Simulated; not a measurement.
# LuGe2Ru2, a composed functional: a self-consistent calculation at fixed positions

Program: an electronic-structure code (development build), plane waves with its own PAW datasets. The cell is a known structure type with other elements put in, then strained and with its atoms displaced. It was generated, and needn't be a real material.

## Input

Lengths are in Å, energies in eV and positions fractional. Keys for the starting density, mixing and convergence are left out.

```yaml
crystal:
  lattice:
    - [-0.039682, 4.249013, -0.055561]
    - [4.250643, -0.039682, 0.041083]
    - [2.058708, 2.167921, -4.939204]
  atoms:
    - { symbol: Lu, position: [0.008295, 0.021031, 0.984407], spin: 0.0 }
    - { symbol: Ge, position: [0.341236, 0.381837, 0.23527], spin: 0.0 }
    - { symbol: Ge, position: [0.641876, 0.588517, 0.736513], spin: 0.0 }
    - { symbol: Ru, position: [0.801694, 0.25964, 0.487323], spin: 2.0 }
    - { symbol: Ru, position: [0.233004, 0.684993, 0.462576], spin: 2.0 }
kpoints:
  mp_grid: { grid: [3, 3, 2], shift: [0, 0, 0] }
magnetization:
  spin_polarized: true
scf:
  occupations: { method: fermi_dirac }
hamiltonian:
  pseudopotentials: { kind: paw }
  xc:
    exchange: hjs_pbesol
    correlation: pbesol
    exx: { coeff: 0.263, omega: 0.226 }
basis:
  ecutwfc: 420
```

## Result

The hybrid ran on the mesh above. Its free energy and density were then corrected to a 5×5×4 mesh, by adding the change that a PBEsol run showed between the two meshes.

- Free energy: -34850.8790 eV per cell, -6970.1758 eV per atom (its zero depends on the PAW datasets)
- Valence electrons: 85
- k-points at the start of the run: 10
- Spin: collinear
- Total spin moment of the cell: about 0.3 μB

Electrons near each atom are the smooth valence density's integral over a sphere (radii in Å: Lu 1.40, Ge 1.40, Ru 1.40). The spheres may overlap, only waves up to 11 Å⁻¹ are summed, and the values aren't ionic charges. The spin moments are the program's own, from other spheres that don't overlap.

| Atom | Electrons | Spin moment, μB |
|---|---|---|
| Lu 1 | 22.69 | 0.01 |
| Ge 2 | 14.11 | 0.00 |
| Ge 3 | 13.52 | 0.00 |
| Ru 4 | 15.61 | 0.12 |
| Ru 5 | 15.65 | 0.11 |

Long-wave Fourier components of the smooth valence density, as its integral over the cell times exp(-iG·r), in electrons:

| h k l | d, Å | Re | Im |
|---|---|---|---|
| 0 0 1 | 4.930 | -4.85 | -2.06 |
| 1 0 1 | 3.938 | -5.16 | -1.97 |
| 0 1 0 | 3.929 | -3.59 | -5.20 |
| 0 1 1 | 3.876 | 13.2 | -0.73 |
| 1 0 0 | 3.865 | 11.6 | -2.25 |
| 1 -1 0 | 3.032 | 17.0 | 6.18 |
| 1 1 1 | 2.977 | 19.5 | -0.67 |
| 1 0 2 | 2.632 | 31.7 | 5.88 |
| 0 1 -1 | 2.624 | 28.7 | -3.50 |
| 1 -1 1 | 2.620 | 37.4 | 0.91 |
| 0 1 2 | 2.576 | 23.4 | 1.71 |
| 1 0 -1 | 2.568 | 27.2 | -2.20 |
| 1 1 2 | 2.554 | 28.3 | 5.31 |
| 1 -1 -1 | 2.547 | 25.0 | -6.55 |

This state isn't known to be the ground state.
